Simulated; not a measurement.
# Pb2Yb2, PBE: a self-consistent calculation at fixed positions

Program: an electronic-structure code (development build), plane waves with its own PAW datasets. The cell matches entry 1537924 of the Crystallography Open Database, at 1.006 times its volume per atom.

## Input

Lengths are in Å, energies in eV and positions fractional. Keys for the starting density, mixing and convergence are left out.

```yaml
crystal:
  lattice:
    - [5.09505654, 0.0, 0.0]
    - [0.0, 5.09505654, 0.0]
    - [0.0, 0.0, 4.45178686]
  atoms:
    - { symbol: Pb, position: [0.0, 0.0, 0.0] }
    - { symbol: Pb, position: [0.5, 0.5, 0.0] }
    - { symbol: Yb, position: [0.0, 0.5, 0.5] }
    - { symbol: Yb, position: [0.5, 0.0, 0.5] }
kpoints:
  mp_grid: { grid: [4, 4, 4], shift: [0.0, 0.0, 0.5] }
magnetization:
  spin_polarized: true
scf:
  occupations: { method: fermi_dirac }
hamiltonian:
  pseudopotentials: { kind: paw }
  xc: pbe
basis:
  ecutwfc: 420
```

## Result

- Free energy: -51404.9430 eV per cell, -12851.2358 eV per atom (its zero depends on the PAW datasets)
- Energy extrapolated to zero smearing: -51404.8677 eV per cell
- Valence electrons: 76
- k-points at the start of the run: 12
- Spin: collinear, with every site's spin moment under 0.01 μB

Electrons near each atom are the smooth valence density's integral over a sphere (radii in Å: Pb 1.40, Yb 1.40). The spheres may overlap, only waves up to 11 Å⁻¹ are summed, and the values aren't ionic charges.

| Atom | Electrons |
|---|---|
| Pb 1 | 12.11 |
| Pb 2 | 12.11 |
| Yb 3 | 22.01 |
| Yb 4 | 22.01 |

Long-wave Fourier components of the smooth valence density, as its integral over the cell times exp(-iG·r), in electrons:

| h k l | d, Å | Re | Im |
|---|---|---|---|
| 0 0 1 | 4.452 | -18.8 | 0.00 |
| 1 1 0 | 3.603 | -18.3 | 0.00 |
| 1 -1 0 | 3.603 | -18.3 | 0.00 |
| 1 1 1 | 2.800 | 45.3 | 0.00 |
| 1 1 -1 | 2.800 | 45.3 | 0.00 |
| 1 -1 1 | 2.800 | 45.3 | 0.00 |
| 1 -1 -1 | 2.800 | 45.3 | 0.00 |
| 0 2 0 | 2.547 | 42.0 | 0.00 |
| 2 0 0 | 2.547 | 42.0 | 0.00 |
| 0 0 2 | 2.226 | 36.5 | 0.00 |
| 0 2 1 | 2.211 | -16.5 | 0.00 |
| 0 2 -1 | 2.211 | -16.5 | 0.00 |
| 2 0 1 | 2.211 | -16.5 | 0.00 |
| 2 0 -1 | 2.211 | -16.5 | 0.00 |

This state isn't known to be the ground state.
